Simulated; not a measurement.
# Br8C2, PBE with spin-orbit coupling: a self-consistent calculation at fixed positions

Program: an electronic-structure code (development build), plane waves with its own PAW datasets. The cell is a known structure type with other elements put in, then strained and with its atoms displaced. It was generated, and needn't be a real material.

## Input

Lengths are in Å, energies in eV and positions fractional. Keys for the starting density, mixing and convergence are left out.

```yaml
crystal:
  lattice:
    - [-0.009939, 6.99249, 0.039642]
    - [4.175845, -3.476256, 4.698298]
    - [4.397446, 3.464399, -4.62393]
  atoms:
    - { symbol: Br, position: [0.694898, 0.22199, 0.856046] }
    - { symbol: Br, position: [0.314448, 0.808834, 0.094006] }
    - { symbol: Br, position: [0.266901, 0.774483, 0.737412] }
    - { symbol: Br, position: [0.223042, 0.299502, 0.297503] }
    - { symbol: Br, position: [0.675093, 0.239418, 0.302204] }
    - { symbol: Br, position: [0.772793, 0.759875, 0.705357] }
    - { symbol: Br, position: [0.226092, 0.214284, 0.826465] }
    - { symbol: Br, position: [0.762568, 0.734709, 0.227332] }
    - { symbol: C, position: [0.224811, 0.998327, 0.000104] }
    - { symbol: C, position: [0.764755, 0.016212, 0.996738] }
kpoints:
  mp_grid: { grid: [3, 3, 3], shift: [0.5, 0.0, 0.5] }
magnetization:
  noncollinear: true
  spin_orbit: true
scf:
  occupations: { method: fermi_dirac, width: 0.0237 }
hamiltonian:
  pseudopotentials: { kind: paw_fr }
  xc: pbe
basis:
  ecutwfc: 420
```

## Result

- Free energy: -22758.4835 eV per cell, -2275.8484 eV per atom (its zero depends on the PAW datasets)
- Energy extrapolated to zero smearing: -22758.4694 eV per cell
- Valence electrons: 64
- k-points at the start of the run: 14
- Spin: spinor wavefunctions, with every site's spin moment under 0.01 μB

Electrons near each atom are the smooth valence density's integral over a sphere (radii in Å: Br 1.40, C 1.06). The spheres may overlap, only waves up to 11 Å⁻¹ are summed, and the values aren't ionic charges.

| Atom | Electrons |
|---|---|
| Br 1 | 5.90 |
| Br 2 | 5.99 |
| Br 3 | 5.98 |
| Br 4 | 5.83 |
| Br 5 | 5.85 |
| Br 6 | 5.87 |
| Br 7 | 5.90 |
| Br 8 | 5.82 |
| C 9 | 3.23 |
| C 10 | 3.04 |

Long-wave Fourier components of the smooth valence density, as its integral over the cell times exp(-iG·r), in electrons:

| h k l | d, Å | Re | Im |
|---|---|---|---|
| 0 0 1 | 6.374 | 12.9 | 1.00 |
| 0 1 0 | 6.273 | 10.4 | -0.34 |
| 1 0 0 | 5.633 | -3.13 | -0.14 |
| 1 -1 1 | 5.572 | -3.63 | -2.41 |
| 1 -1 0 | 5.425 | 0.42 | -2.30 |
| 1 0 1 | 5.412 | 1.54 | -1.95 |
| 0 1 -1 | 4.681 | 11.6 | -3.09 |
| 0 1 1 | 4.286 | 4.83 | 3.28 |
| 1 0 -1 | 3.578 | -2.79 | -3.59 |
| 1 -1 2 | 3.543 | -4.88 | 1.30 |
| 1 1 0 | 3.538 | -1.14 | 0.07 |
| 1 -2 1 | 3.512 | -2.72 | 5.75 |
| 2 -1 1 | 3.496 | -4.80 | -4.46 |
| 1 -1 -1 | 3.430 | -3.81 | 0.73 |

A later search on this cell and these settings reached a state 1.7 meV per atom lower, so the state above isn't the ground state.
